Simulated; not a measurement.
# Sc2F6, PBEsol: a self-consistent calculation at fixed positions

Program: an electronic-structure code (development build), plane waves with its own PAW datasets. The cell is disordered. It was generated, and needn't be a real material.

## Input

Lengths are in Å, energies in eV and positions fractional. Keys for the starting density, mixing and convergence are left out.

```yaml
crystal:
  lattice:
    - [4.709661, 0.472924, -0.258284]
    - [0.6143, 5.631156, 1.179649]
    - [0.407917, 0.472683, 4.631313]
  atoms:
    - { symbol: Sc, position: [0.154085, 0.015702, 0.976046] }
    - { symbol: Sc, position: [0.74329, 0.629215, 0.435946] }
    - { symbol: F, position: [0.890546, 0.109015, 0.453167] }
    - { symbol: F, position: [0.537221, 0.310509, 0.889565] }
    - { symbol: F, position: [0.680286, 0.936838, 0.767105] }
    - { symbol: F, position: [0.543364, 0.116744, 0.286926] }
    - { symbol: F, position: [0.384158, 0.316382, 0.516146] }
    - { symbol: F, position: [0.025712, 0.483642, 0.994313] }
kpoints:
  mp_grid: { grid: [4, 4, 4], shift: [0.0, 0.0, 0.5] }
magnetization:
  spin_polarized: false
scf:
  occupations: { method: fermi_dirac, width: 0.0791 }
  lower_state_search: "off"
hamiltonian:
  pseudopotentials: { kind: paw }
  xc: pbesol
basis:
  ecutwfc: 420
```

## Result

- Free energy: -9019.3450 eV per cell, -1127.4181 eV per atom (its zero depends on the PAW datasets)
- Energy extrapolated to zero smearing: -9019.2724 eV per cell
- Valence electrons: 64
- k-points at the start of the run: 32
- Spin: not polarised

Electrons near each atom are the smooth valence density's integral over a sphere (radii in Å: Sc 1.40, F 0.96). The spheres may overlap, only waves up to 11 Å⁻¹ are summed, and the values aren't ionic charges.

| Atom | Electrons |
|---|---|
| Sc 1 | 8.94 |
| Sc 2 | 8.94 |
| F 3 | 6.61 |
| F 4 | 6.55 |
| F 5 | 6.60 |
| F 6 | 6.56 |
| F 7 | 6.55 |
| F 8 | 6.57 |

Long-wave Fourier components of the smooth valence density, as its integral over the cell times exp(-iG·r), in electrons:

| h k l | d, Å | Re | Im |
|---|---|---|---|
| 0 1 0 | 5.404 | 6.93 | -13.4 |
| 1 0 0 | 4.652 | -4.24 | 9.10 |
| 0 0 1 | 4.443 | -1.29 | 1.30 |
| 0 1 1 | 4.107 | 0.71 | 0.76 |
| 1 1 0 | 3.906 | -7.83 | 8.54 |
| 1 1 1 | 3.292 | -3.14 | -2.37 |
| 1 0 -1 | 3.242 | 5.99 | -9.12 |
| 1 -1 0 | 3.238 | 5.56 | -6.87 |
| 1 0 1 | 3.185 | 6.37 | -12.0 |
| 0 1 -1 | 3.008 | 1.71 | -0.52 |
| 1 -1 -1 | 2.902 | -6.45 | -9.06 |
| 0 2 1 | 2.708 | -3.96 | 11.6 |
| 0 2 0 | 2.702 | 8.50 | -4.77 |
| 1 1 -1 | 2.672 | 3.56 | -3.90 |

This state isn't known to be the ground state.
